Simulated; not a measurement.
# P2Tl2O8, RPBE: a self-consistent calculation at fixed positions

Program: an electronic-structure code (development build), plane waves with its own PAW datasets. The cell is a slab in vacuum. It was generated, and needn't be a real material.

## Input

Lengths are in Å, energies in eV and positions fractional. Keys for the starting density, mixing and convergence are left out.

```yaml
crystal:
  lattice:
    - [4.878341, 0.0, 0.0]
    - [-0.168878, 7.221517, 0.0]
    - [0.0, 0.0, 20.2422393]
  atoms:
    - { symbol: P, position: [0.320496, 0.742383, 0.58008598] }
    - { symbol: P, position: [0.344525, 0.249893, 0.41991402] }
    - { symbol: Tl, position: [0.856467, 0.005596, 0.50512402] }
    - { symbol: Tl, position: [0.795982, 0.467543, 0.50225405] }
    - { symbol: O, position: [0.669164, 0.754212, 0.43491104] }
    - { symbol: O, position: [0.917349, 0.251397, 0.57640852] }
    - { symbol: O, position: [0.600287, 0.238452, 0.44986863] }
    - { symbol: O, position: [0.027528, 0.768916, 0.55817979] }
    - { symbol: O, position: [0.473693, 0.927856, 0.56196526] }
    - { symbol: O, position: [0.177524, 0.441921, 0.45031438] }
    - { symbol: O, position: [0.136287, 0.075637, 0.44615602] }
    - { symbol: O, position: [0.503621, 0.555203, 0.55793377] }
kpoints:
  mp_grid: { grid: [4, 3, 1], shift: [0.5, 0.5, 0.0] }
magnetization:
  spin_polarized: false
scf:
  occupations: { method: fermi_dirac }
  lower_state_search: "off"
hamiltonian:
  pseudopotentials: { kind: paw }
  xc: rpbe
efield:
  axis: 3
  dipole_correction: true
basis:
  ecutwfc: 420
```

## Result

- Free energy: -28976.0070 eV per cell, -2414.6673 eV per atom (its zero depends on the PAW datasets)
- Energy extrapolated to zero smearing: -28975.8874 eV per cell
- Valence electrons: 84
- k-points at the start of the run: 6
- Spin: not polarised

Electrons near each atom are the smooth valence density's integral over a sphere (radii in Å: P 1.39, Tl 1.40, O 0.95). The spheres may overlap, only waves up to 11 Å⁻¹ are summed, and the values aren't ionic charges.

| Atom | Electrons |
|---|---|
| P 1 | 7.47 |
| P 2 | 7.60 |
| Tl 3 | 11.50 |
| Tl 4 | 11.45 |
| O 5 | 5.28 |
| O 6 | 5.38 |
| O 7 | 6.07 |
| O 8 | 5.87 |
| O 9 | 5.78 |
| O 10 | 5.64 |
| O 11 | 5.83 |
| O 12 | 5.75 |

Long-wave Fourier components of the smooth valence density, as its integral over the cell times exp(-iG·r), in electrons:

| h k l | d, Å | Re | Im |
|---|---|---|---|
| 0 0 1 | 20.242 | -78.4 | 1.83 |
| 0 0 2 | 10.121 | 63.2 | -3.02 |
| 0 1 0 | 7.221 | 0.75 | -2.95 |
| 0 1 1 | 6.802 | -6.04 | 3.02 |
| 0 1 -1 | 6.802 | 4.78 | 2.73 |
| 0 0 3 | 6.747 | -42.3 | 3.13 |
| 0 1 2 | 5.878 | 9.94 | -2.99 |
| 0 1 -2 | 5.878 | -9.37 | -2.42 |
| 0 0 4 | 5.061 | 20.4 | -2.11 |
| 0 1 3 | 4.930 | -11.9 | 2.97 |
| 0 1 -3 | 4.930 | 12.3 | 2.13 |
| 1 0 0 | 4.877 | 4.04 | 11.6 |
| 1 0 1 | 4.741 | -5.30 | -10.8 |
| 1 0 -1 | 4.741 | -3.38 | -12.8 |

This state isn't known to be the ground state.
